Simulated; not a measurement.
# SeMn, PBEsol: a self-consistent calculation at fixed positions

Program: an electronic-structure code (development build), plane waves with its own PAW datasets. The cell is a known structure type with other elements put in, at an estimated volume. It was generated, and needn't be a real material.

## Input

Lengths are in Å, energies in eV and positions fractional. Keys for the starting density, mixing and convergence are left out.

```yaml
crystal:
  lattice:
    - [0.0, 2.692522, 2.692522]
    - [2.692522, 0.0, 2.692522]
    - [2.692522, 2.692522, 0.0]
  atoms:
    - { symbol: Se, position: [0.5, 0.5, 0.5] }
    - { symbol: Mn, position: [0.0, 0.0, 0.0] }
kpoints:
  mp_grid: { grid: [6, 6, 6], shift: [0.0, 0.0, 0.0] }
magnetization:
  spin_polarized: false
scf:
  occupations: { method: fermi_dirac, width: 0.0104 }
  lower_state_search: "off"
hamiltonian:
  pseudopotentials: { kind: paw }
  xc: pbesol
basis:
  ecutwfc: 420
```

## Result

- Free energy: -9291.2826 eV per cell, -4645.6413 eV per atom (its zero depends on the PAW datasets)
- Energy extrapolated to zero smearing: -9291.2801 eV per cell
- Valence electrons: 31
- k-points at the start of the run: 16
- Spin: not polarised

Electrons near each atom are the smooth valence density's integral over a sphere (radii in Å: Se 1.40, Mn 1.40). The spheres may overlap, only waves up to 11 Å⁻¹ are summed, and the values aren't ionic charges.

| Atom | Electrons |
|---|---|
| Se 1 | 15.00 |
| Mn 2 | 14.14 |

Long-wave Fourier components of the smooth valence density, as its integral over the cell times exp(-iG·r), in electrons:

| h k l | d, Å | Re | Im |
|---|---|---|---|
| 0 0 1 | 3.109 | -0.50 | 0.00 |
| 0 1 0 | 3.109 | -0.50 | 0.00 |
| 1 0 0 | 3.109 | -0.50 | 0.00 |
| 1 1 1 | 3.109 | -0.50 | 0.00 |
| 0 1 1 | 2.692 | 19.7 | 0.00 |
| 1 0 1 | 2.692 | 19.7 | 0.00 |
| 1 1 0 | 2.692 | 19.7 | 0.00 |
| 0 1 -1 | 1.904 | 14.6 | 0.00 |
| 1 0 -1 | 1.904 | 14.6 | 0.00 |
| 1 1 2 | 1.904 | 14.6 | 0.00 |
| 1 2 1 | 1.904 | 14.6 | 0.00 |
| 1 -1 0 | 1.904 | 14.6 | 0.00 |
| 2 1 1 | 1.904 | 14.6 | 0.00 |
| 0 1 2 | 1.624 | -0.28 | 0.00 |

This state isn't known to be the ground state.
